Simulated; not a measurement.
# PGa, PBE with spin-orbit coupling: a self-consistent calculation at fixed positions

Program: an electronic-structure code (development build), plane waves with its own PAW datasets. The cell is a known structure type with other elements put in, at an estimated volume. It was generated, and needn't be a real material.

## Input

Lengths are in Å, energies in eV and positions fractional. Keys for the starting density, mixing and convergence are left out.

```yaml
crystal:
  lattice:
    - [0.0, 3.564288, 0.0]
    - [3.564288, 0.0, 0.0]
    - [1.782144, 1.782144, -2.806474]
  atoms:
    - { symbol: P, position: [0.427, 0.427, 0.146] }
    - { symbol: Ga, position: [0.0, 0.0, 0.0] }
kpoints:
  mp_grid: { grid: [6, 6, 6], shift: [0.0, 0.0, 0.0] }
magnetization:
  noncollinear: true
  spin_orbit: true
scf:
  occupations: { method: fermi_dirac }
hamiltonian:
  pseudopotentials: { kind: paw_fr }
  xc: pbe
basis:
  ecutwfc: 420
```

## Result

- Free energy: -4538.9100 eV per cell, -2269.4550 eV per atom (its zero depends on the PAW datasets)
- Energy extrapolated to zero smearing: -4538.8987 eV per cell
- Valence electrons: 18
- k-points at the start of the run: 30
- Spin: spinor wavefunctions, with every site's spin moment under 0.01 μB

Electrons near each atom are the smooth valence density's integral over a sphere (radii in Å: P 1.39, Ga 1.40). The spheres may overlap, only waves up to 11 Å⁻¹ are summed, and the values aren't ionic charges.

| Atom | Electrons |
|---|---|
| P 1 | 4.56 |
| Ga 2 | 12.05 |

Long-wave Fourier components of the smooth valence density, as its integral over the cell times exp(-iG·r), in electrons:

| h k l | d, Å | Re | Im |
|---|---|---|---|
| 0 1 0 | 3.009 | 7.45 | -0.82 |
| 0 1 1 | 3.009 | 7.45 | 0.82 |
| 1 0 0 | 3.009 | 7.45 | -0.82 |
| 1 0 1 | 3.009 | 7.45 | 0.82 |
| 0 0 1 | 2.807 | 9.62 | -1.17 |
| 1 1 1 | 2.520 | 9.24 | 0.00 |
| 1 -1 0 | 2.520 | 9.24 | 0.00 |
| 1 1 0 | 1.875 | 6.65 | 0.09 |
| 1 1 2 | 1.875 | 6.65 | -0.09 |
| 1 -1 1 | 1.875 | 6.65 | -0.09 |
| 1 -1 -1 | 1.875 | 6.65 | 0.09 |
| 0 2 1 | 1.782 | 6.33 | 0.00 |
| 2 0 1 | 1.782 | 6.33 | 0.00 |
| 0 1 2 | 1.657 | 5.92 | -0.12 |

This state isn't known to be the ground state.
